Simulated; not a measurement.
# F8Sc2Li, a composed functional: a self-consistent calculation at fixed positions

Program: an electronic-structure code (development build), plane waves with its own PAW datasets. The cell is a crystal's, with a point defect. It was generated, and needn't be a real material.

## Input

Lengths are in Å, energies in eV and positions fractional. Keys for the starting density, mixing and convergence are left out.

```yaml
crystal:
  lattice:
    - [0.059787, 5.009308, -0.027927]
    - [4.980061, 0.059787, -0.024946]
    - [2.545155, 2.562793, -5.059579]
  atoms:
    - { symbol: F, position: [0.120375, 0.33321, 0.916413] }
    - { symbol: F, position: [0.834675, 0.974604, 0.408648] }
    - { symbol: F, position: [0.469454, 0.746732, 0.907063] }
    - { symbol: F, position: [0.26318, 0.633834, 0.399409] }
    - { symbol: F, position: [0.879326, 0.665373, 0.092564] }
    - { symbol: F, position: [0.16296, 0.029289, 0.587304] }
    - { symbol: F, position: [0.521602, 0.245697, 0.085546] }
    - { symbol: F, position: [0.744774, 0.389211, 0.581281] }
    - { symbol: Sc, position: [0.879243, 0.625067, 0.749335] }
    - { symbol: Sc, position: [0.131409, 0.37531, 0.245433] }
    - { symbol: Li, position: [0.619977, 0.870295, 0.253222] }
kpoints:
  mp_grid: { grid: [4, 4, 4], shift: [0.5, 0.0, 0.0] }
magnetization:
  spin_polarized: false
scf:
  occupations: { method: fermi_dirac }
  lower_state_search: "off"
hamiltonian:
  pseudopotentials: { kind: paw }
  xc: { exchange: { rpbe: 0.13, b88: 0.87 }, correlation: pbesol }
basis:
  ecutwfc: 420
```

## Result

- Free energy: -10999.4509 eV per cell, -999.9501 eV per atom (its zero depends on the PAW datasets)
- Energy extrapolated to zero smearing: -10999.3069 eV per cell
- Valence electrons: 81
- k-points at the start of the run: 32
- Spin: not polarised

Electrons near each atom are the smooth valence density's integral over a sphere (radii in Å: F 0.96, Sc 1.40, Li 1.40). The spheres may overlap, only waves up to 11 Å⁻¹ are summed, and the values aren't ionic charges.

| Atom | Electrons |
|---|---|
| F 1 | 6.67 |
| F 2 | 6.71 |
| F 3 | 6.67 |
| F 4 | 6.72 |
| F 5 | 6.72 |
| F 6 | 6.67 |
| F 7 | 6.74 |
| F 8 | 6.65 |
| Sc 9 | 9.77 |
| Sc 10 | 9.87 |
| Li 11 | 4.03 |

Long-wave Fourier components of the smooth valence density, as its integral over the cell times exp(-iG·r), in electrons:

| h k l | d, Å | Re | Im |
|---|---|---|---|
| 0 0 1 | 5.033 | 0.30 | -3.16 |
| 1 0 1 | 4.503 | -12.7 | 0.70 |
| 0 1 1 | 4.480 | -13.2 | -2.16 |
| 1 0 0 | 4.464 | 12.0 | 0.81 |
| 0 1 0 | 4.445 | -12.7 | 2.07 |
| 1 1 1 | 3.574 | -0.98 | 2.84 |
| 1 -1 0 | 3.490 | 0.82 | 1.69 |
| 1 1 2 | 2.934 | 11.7 | 0.97 |
| 1 1 0 | 2.893 | -10.8 | -0.39 |
| 1 -1 1 | 2.869 | 11.9 | 0.70 |
| 1 -1 -1 | 2.866 | -10.9 | 0.49 |
| 1 0 2 | 2.802 | 3.27 | -1.33 |
| 0 1 2 | 2.795 | -3.85 | -2.40 |
| 1 0 -1 | 2.773 | -3.05 | -2.17 |

This state isn't known to be the ground state.
